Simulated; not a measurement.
# Fe2K2S4, a composed functional: a self-consistent calculation at fixed positions

Program: an electronic-structure code (development build), plane waves with its own PAW datasets. The cell matches entry 1008695 of the Crystallography Open Database, at 1.013 times its volume per atom.

## Input

Lengths are in Å, energies in eV and positions fractional. Keys for the starting density, mixing and convergence are left out.

```yaml
crystal:
  lattice:
    - [3.556385, 5.689112, 0.0]
    - [3.556385, -5.689112, 0.0]
    - [2.137718, 0.0, -4.987667]
  atoms:
    - { symbol: Fe, position: [0.002, 0.998, 0.75] }
    - { symbol: Fe, position: [0.998, 0.002, 0.25] }
    - { symbol: K, position: [0.359, 0.641, 0.75] }
    - { symbol: K, position: [0.641, 0.359, 0.25] }
    - { symbol: S, position: [0.295, 0.077, 0.877] }
    - { symbol: S, position: [0.923, 0.705, 0.623] }
    - { symbol: S, position: [0.705, 0.923, 0.123] }
    - { symbol: S, position: [0.077, 0.295, 0.377] }
kpoints:
  mp_grid: { grid: [2, 2, 2], shift: [0, 0, 0] }
magnetization:
  spin_polarized: false
scf:
  occupations: { method: fermi_dirac }
hamiltonian:
  pseudopotentials: { kind: paw }
  xc:
    exchange: pbe
    correlation: pbe
    exx: { coeff: 0.211, omega: 0.247 }
basis:
  ecutwfc: 420
```

## Result

The hybrid ran on the mesh above. Its free energy and density were then corrected to a 3×3×4 mesh, by adding the change that a PBE run showed between the two meshes.

- Free energy: -15648.3542 eV per cell, -1956.0443 eV per atom (its zero depends on the PAW datasets)
- Valence electrons: 74
- k-points at the start of the run: 6
- Spin: not polarised

Electrons near each atom are the smooth valence density's integral over a sphere (radii in Å: Fe 1.40, K 1.40, S 1.32). The spheres may overlap, only waves up to 11 Å⁻¹ are summed, and the values aren't ionic charges.

| Atom | Electrons |
|---|---|
| Fe 1 | 16.18 |
| Fe 2 | 16.18 |
| K 3 | 7.81 |
| K 4 | 7.81 |
| S 5 | 5.42 |
| S 6 | 5.42 |
| S 7 | 5.42 |
| S 8 | 5.42 |

Long-wave Fourier components of the smooth valence density, as its integral over the cell times exp(-iG·r), in electrons:

| h k l | d, Å | Re | Im |
|---|---|---|---|
| 1 -1 0 | 5.689 | 29.7 | 0.00 |
| 0 1 0 | 5.668 | 25.3 | 0.00 |
| 1 0 0 | 5.668 | 25.3 | 0.00 |
| 0 1 1 | 4.605 | -6.48 | 0.00 |
| 1 0 1 | 4.605 | 6.48 | 0.00 |
| 1 -1 1 | 3.750 | -1.19 | 0.00 |
| 1 -1 -1 | 3.750 | 1.19 | 0.00 |
| 1 -2 0 | 3.281 | 31.2 | 0.00 |
| 2 -1 0 | 3.281 | 31.2 | 0.00 |
| 1 1 0 | 3.269 | 26.5 | 0.00 |
| 0 1 -1 | 3.236 | 15.7 | 0.00 |
| 1 0 -1 | 3.236 | -15.7 | 0.00 |
| 1 -2 -1 | 3.030 | -1.99 | 0.00 |
| 2 -1 1 | 3.030 | 1.99 | 0.00 |

This state isn't known to be the ground state.
